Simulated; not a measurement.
# F2Ba2Te6Er2, r2SCAN: a self-consistent calculation at fixed positions

Program: an electronic-structure code (development build), plane waves with its own PAW datasets. The cell is a known structure type with other elements put in, at an estimated volume. It was generated, and needn't be a real material.

## Input

Lengths are in Å, energies in eV and positions fractional. Keys for the starting density, mixing and convergence are left out.

```yaml
crystal:
  lattice:
    - [4.399775, 0.0, 0.0]
    - [2.199888, -7.350954, 0.0]
    - [0.0, 0.0, -11.283859]
  atoms:
    - { symbol: F, position: [0.4673, 0.0654, 0.75] }
    - { symbol: F, position: [0.5327, 0.9346, 0.25] }
    - { symbol: Ba, position: [0.74997, 0.50006, 0.75] }
    - { symbol: Ba, position: [0.25003, 0.49994, 0.25] }
    - { symbol: Te, position: [0.3622, 0.2756, 0.94085] }
    - { symbol: Te, position: [0.6378, 0.7244, 0.44085] }
    - { symbol: Te, position: [0.6378, 0.7244, 0.05915] }
    - { symbol: Te, position: [0.3622, 0.2756, 0.55915] }
    - { symbol: Er, position: [0.0, 0.0, 0.0] }
    - { symbol: Er, position: [0.0, 0.0, 0.5] }
    - { symbol: Te, position: [0.07094, 0.85812, 0.75] }
    - { symbol: Te, position: [0.92906, 0.14188, 0.25] }
kpoints:
  mp_grid: { grid: [4, 3, 2], shift: [0.0, 0.5, 0.5] }
magnetization:
  spin_polarized: false
scf:
  occupations: { method: methfessel_paxton, width: 0.0712 }
  lower_state_search: standard
hamiltonian:
  pseudopotentials: { kind: paw }
  xc: r2scan
basis:
  ecutwfc: 500
```

## Result

- Free energy: -79720.6943 eV per cell, -6643.3912 eV per atom (its zero depends on the PAW datasets)
- Energy extrapolated to zero smearing: -79720.6893 eV per cell
- Valence electrons: 174
- k-points at the start of the run: 7
- Spin: not polarised

Electrons near each atom are the smooth valence density's integral over a sphere (radii in Å: F 0.96, Ba 1.40, Te 1.40, Er 1.40). The spheres may overlap, only waves up to 11 Å⁻¹ are summed, and the values aren't ionic charges.

| Atom | Electrons |
|---|---|
| F 1 | 6.63 |
| F 2 | 6.63 |
| Ba 3 | 7.35 |
| Ba 4 | 7.35 |
| Te 5 | 14.13 |
| Te 6 | 14.13 |
| Te 7 | 14.13 |
| Te 8 | 14.13 |
| Er 9 | 19.92 |
| Er 10 | 19.92 |
| Te 11 | 14.11 |
| Te 12 | 14.11 |

Long-wave Fourier components of the smooth valence density, as its integral over the cell times exp(-iG·r), in electrons:

| h k l | d, Å | Re | Im |
|---|---|---|---|
| 0 1 0 | 7.351 | 45.4 | 0.00 |
| 0 1 1 | 6.159 | 3.64 | 0.00 |
| 0 1 -1 | 6.159 | -3.64 | 0.00 |
| 0 0 2 | 5.642 | 23.8 | 0.00 |
| 0 1 2 | 4.476 | 14.0 | 0.00 |
| 0 1 -2 | 4.476 | 14.0 | 0.00 |
| 1 0 0 | 4.215 | 12.9 | 0.00 |
| 1 1 0 | 4.215 | 12.9 | 0.00 |
| 1 0 1 | 3.949 | 15.1 | 0.00 |
| 1 0 -1 | 3.949 | -15.1 | 0.00 |
| 1 1 1 | 3.949 | -15.1 | 0.00 |
| 1 1 -1 | 3.949 | 15.1 | 0.00 |
| 0 2 0 | 3.675 | 3.47 | 0.00 |
| 0 2 1 | 3.495 | -17.0 | 0.00 |

This state isn't known to be the ground state.
